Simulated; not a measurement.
# Ba2I2F2, PBE: a self-consistent calculation at fixed positions

Program: an electronic-structure code (development build), plane waves with its own PAW datasets. The cell is a slab in vacuum. It was generated, and needn't be a real material.

## Input

Lengths are in Å, energies in eV and positions fractional. Keys for the starting density, mixing and convergence are left out.

```yaml
crystal:
  lattice:
    - [8.134929, 0.0, 0.0]
    - [0.021383, 4.830407, 0.0]
    - [0.0, 0.0, 16.69007425]
  atoms:
    - { symbol: Ba, position: [0.162858, 0.233097, 0.42692865] }
    - { symbol: Ba, position: [0.805155, 0.752457, 0.56401158] }
    - { symbol: I, position: [0.634564, 0.256028, 0.42528581] }
    - { symbol: I, position: [0.320011, 0.775414, 0.5747142] }
    - { symbol: F, position: [0.987595, 0.756027, 0.43096427] }
    - { symbol: F, position: [0.972684, 0.253303, 0.56593544] }
kpoints:
  mp_grid: { grid: [3, 4, 1], shift: [0.0, 0.0, 0.0] }
magnetization:
  spin_polarized: false
scf:
  occupations: { method: fermi_dirac }
hamiltonian:
  pseudopotentials: { kind: paw }
  xc: pbe
basis:
  ecutwfc: 420
efield:
  axis: 3
  dipole_correction: true
```

## Result

- Free energy: -28551.3904 eV per cell, -4758.5651 eV per atom (its zero depends on the PAW datasets)
- Energy extrapolated to zero smearing: -28551.3904 eV per cell
- Valence electrons: 68
- k-points at the start of the run: 7
- Spin: not polarised

Electrons near each atom are the smooth valence density's integral over a sphere (radii in Å: Ba 1.40, I 1.40, F 0.96). The spheres may overlap, only waves up to 11 Å⁻¹ are summed, and the values aren't ionic charges.

| Atom | Electrons |
|---|---|
| Ba 1 | 7.27 |
| Ba 2 | 7.28 |
| I 3 | 15.11 |
| I 4 | 15.10 |
| F 5 | 6.66 |
| F 6 | 6.65 |

Long-wave Fourier components of the smooth valence density, as its integral over the cell times exp(-iG·r), in electrons:

| h k l | d, Å | Re | Im |
|---|---|---|---|
| 0 0 1 | 16.690 | -59.9 | -0.59 |
| 0 0 2 | 8.345 | 38.9 | 0.79 |
| 1 0 0 | 8.135 | 3.41 | -0.05 |
| 1 0 1 | 7.312 | 2.50 | 0.64 |
| 1 0 -1 | 7.312 | -9.34 | -0.98 |
| 1 0 2 | 5.825 | -6.67 | -0.77 |
| 1 0 -2 | 5.825 | 13.3 | 2.13 |
| 0 0 3 | 5.563 | -12.6 | -0.44 |
| 0 1 0 | 4.830 | 2.52 | -0.14 |
| 0 1 1 | 4.640 | -13.8 | 0.84 |
| 0 1 -1 | 4.640 | 9.37 | -0.78 |
| 1 0 3 | 4.592 | 8.47 | 0.68 |
| 1 0 -3 | 4.592 | -13.9 | -2.97 |
| 0 1 2 | 4.181 | 20.4 | -1.14 |

This state isn't known to be the ground state.
